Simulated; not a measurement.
# I2O2Cl2, PBE: a self-consistent calculation at fixed positions

Program: an electronic-structure code (development build), plane waves with its own PAW datasets. The cell is strained, with displaced atoms. It was generated, and needn't be a real material.

## Input

Lengths are in Å, energies in eV and positions fractional. Keys for the starting density, mixing and convergence are left out.

```yaml
crystal:
  lattice:
    - [3.955766, 0.002482, 0.015558]
    - [0.002151, 3.43266, 0.007286]
    - [0.030925, 0.01671, 7.85347]
  atoms:
    - { symbol: I, position: [0.970769, 0.488534, 0.134407] }
    - { symbol: I, position: [0.47517, 0.06344, 0.87116] }
    - { symbol: O, position: [0.970175, 0.997568, 0.977836] }
    - { symbol: O, position: [0.533129, 0.411913, 0.037356] }
    - { symbol: Cl, position: [0.963383, 0.971337, 0.326504] }
    - { symbol: Cl, position: [0.477435, 0.484122, 0.66069] }
kpoints:
  mp_grid: { grid: [5, 5, 3], shift: [0.0, 0.0, 0.5] }
magnetization:
  spin_polarized: false
scf:
  occupations: { method: fermi_dirac }
  lower_state_search: "off"
hamiltonian:
  pseudopotentials: { kind: paw }
  xc: pbe
basis:
  ecutwfc: 420
```

## Result

- Free energy: -18304.6308 eV per cell, -3050.7718 eV per atom (its zero depends on the PAW datasets)
- Energy extrapolated to zero smearing: -18304.5893 eV per cell
- Valence electrons: 60
- k-points at the start of the run: 38
- Spin: not polarised

Electrons near each atom are the smooth valence density's integral over a sphere (radii in Å: I 1.40, O 0.95, Cl 1.28). The spheres may overlap, only waves up to 11 Å⁻¹ are summed, and the values aren't ionic charges.

| Atom | Electrons |
|---|---|
| I 1 | 15.77 |
| I 2 | 15.91 |
| O 3 | 5.82 |
| O 4 | 6.00 |
| Cl 5 | 6.52 |
| Cl 6 | 6.44 |

Long-wave Fourier components of the smooth valence density, as its integral over the cell times exp(-iG·r), in electrons:

| h k l | d, Å | Re | Im |
|---|---|---|---|
| 0 0 1 | 7.853 | 25.8 | -1.14 |
| 1 0 0 | 3.956 | -0.09 | 2.69 |
| 0 0 2 | 3.927 | 2.56 | -1.17 |
| 1 0 1 | 3.544 | 4.40 | -20.0 |
| 1 0 -1 | 3.522 | -4.18 | 23.6 |
| 0 1 0 | 3.433 | -0.17 | -7.15 |
| 0 1 1 | 3.150 | 3.42 | 4.34 |
| 0 1 -1 | 3.140 | -1.94 | -15.5 |
| 1 0 2 | 2.798 | 1.63 | -9.08 |
| 1 0 -2 | 2.776 | -3.07 | 11.2 |
| 0 0 3 | 2.618 | -1.64 | 0.49 |
| 1 1 0 | 2.594 | -4.18 | 3.82 |
| 1 -1 0 | 2.591 | -3.78 | -7.36 |
| 0 1 2 | 2.590 | 2.18 | 22.5 |

This state isn't known to be the ground state.
